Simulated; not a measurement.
# Sb6AgSn, r2SCAN: a self-consistent calculation at fixed positions

Program: an electronic-structure code (development build), plane waves with its own PAW datasets. The cell is a known structure type with other elements put in, then strained and with its atoms displaced. It was generated, and needn't be a real material.

## Input

Lengths are in Å, energies in eV and positions fractional. Keys for the starting density, mixing and convergence are left out.

```yaml
crystal:
  lattice:
    - [6.735961, -0.054481, 0.050484]
    - [-3.321756, 5.818222, 0.0824]
    - [0.165511, -3.340534, 6.243078]
  atoms:
    - { symbol: Sb, position: [0.222171, 0.826604, 0.738542] }
    - { symbol: Sb, position: [0.773269, 0.150967, 0.21368] }
    - { symbol: Sb, position: [0.546667, 0.451495, 0.73024] }
    - { symbol: Sb, position: [0.457399, 0.556752, 0.300643] }
    - { symbol: Sb, position: [0.863708, 0.148615, 0.747823] }
    - { symbol: Sb, position: [0.117418, 0.85972, 0.292105] }
    - { symbol: Ag, position: [0.008944, 0.977201, 0.981927] }
    - { symbol: Sn, position: [0.496183, 0.044537, 0.551748] }
kpoints:
  mp_grid: { grid: [3, 4, 3], shift: [0.5, 0.0, 0.0] }
magnetization:
  spin_polarized: false
scf:
  occupations: { method: fermi_dirac }
  lower_state_search: "off"
hamiltonian:
  pseudopotentials: { kind: paw }
  xc: r2scan
basis:
  ecutwfc: 500
```

## Result

- Free energy: -52628.4836 eV per cell, -6578.5604 eV per atom (its zero depends on the PAW datasets)
- Energy extrapolated to zero smearing: -52628.3847 eV per cell
- Valence electrons: 123
- k-points at the start of the run: 19
- Spin: not polarised

Electrons near each atom are the smooth valence density's integral over a sphere (radii in Å: Sb 1.40, Ag 1.40, Sn 1.40). The spheres may overlap, only waves up to 11 Å⁻¹ are summed, and the values aren't ionic charges.

| Atom | Electrons |
|---|---|
| Sb 1 | 13.25 |
| Sb 2 | 12.96 |
| Sb 3 | 13.17 |
| Sb 4 | 12.86 |
| Sb 5 | 13.07 |
| Sb 6 | 13.01 |
| Ag 7 | 18.31 |
| Sn 8 | 13.01 |

Long-wave Fourier components of the smooth valence density, as its integral over the cell times exp(-iG·r), in electrons:

| h k l | d, Å | Re | Im |
|---|---|---|---|
| 0 0 1 | 6.302 | -1.64 | 7.14 |
| 1 0 0 | 5.682 | 2.47 | 0.16 |
| 1 -1 0 | 5.593 | 3.50 | -5.74 |
| 0 1 -1 | 5.364 | 3.05 | -4.07 |
| 0 1 0 | 5.157 | 31.6 | 0.33 |
| 1 -1 1 | 4.918 | 27.2 | -0.09 |
| 1 0 -1 | 4.771 | 28.6 | 7.77 |
| 1 0 1 | 3.825 | 26.4 | 2.60 |
| 1 -1 -1 | 3.703 | 12.0 | 6.80 |
| 0 1 -2 | 3.486 | 27.1 | 5.52 |
| 2 -1 0 | 3.366 | -20.5 | -2.09 |
| 1 -2 1 | 3.342 | -5.30 | -0.19 |
| 1 1 -1 | 3.331 | 8.60 | -0.37 |
| 0 1 1 | 3.319 | 13.8 | 1.82 |

This state isn't known to be the ground state.
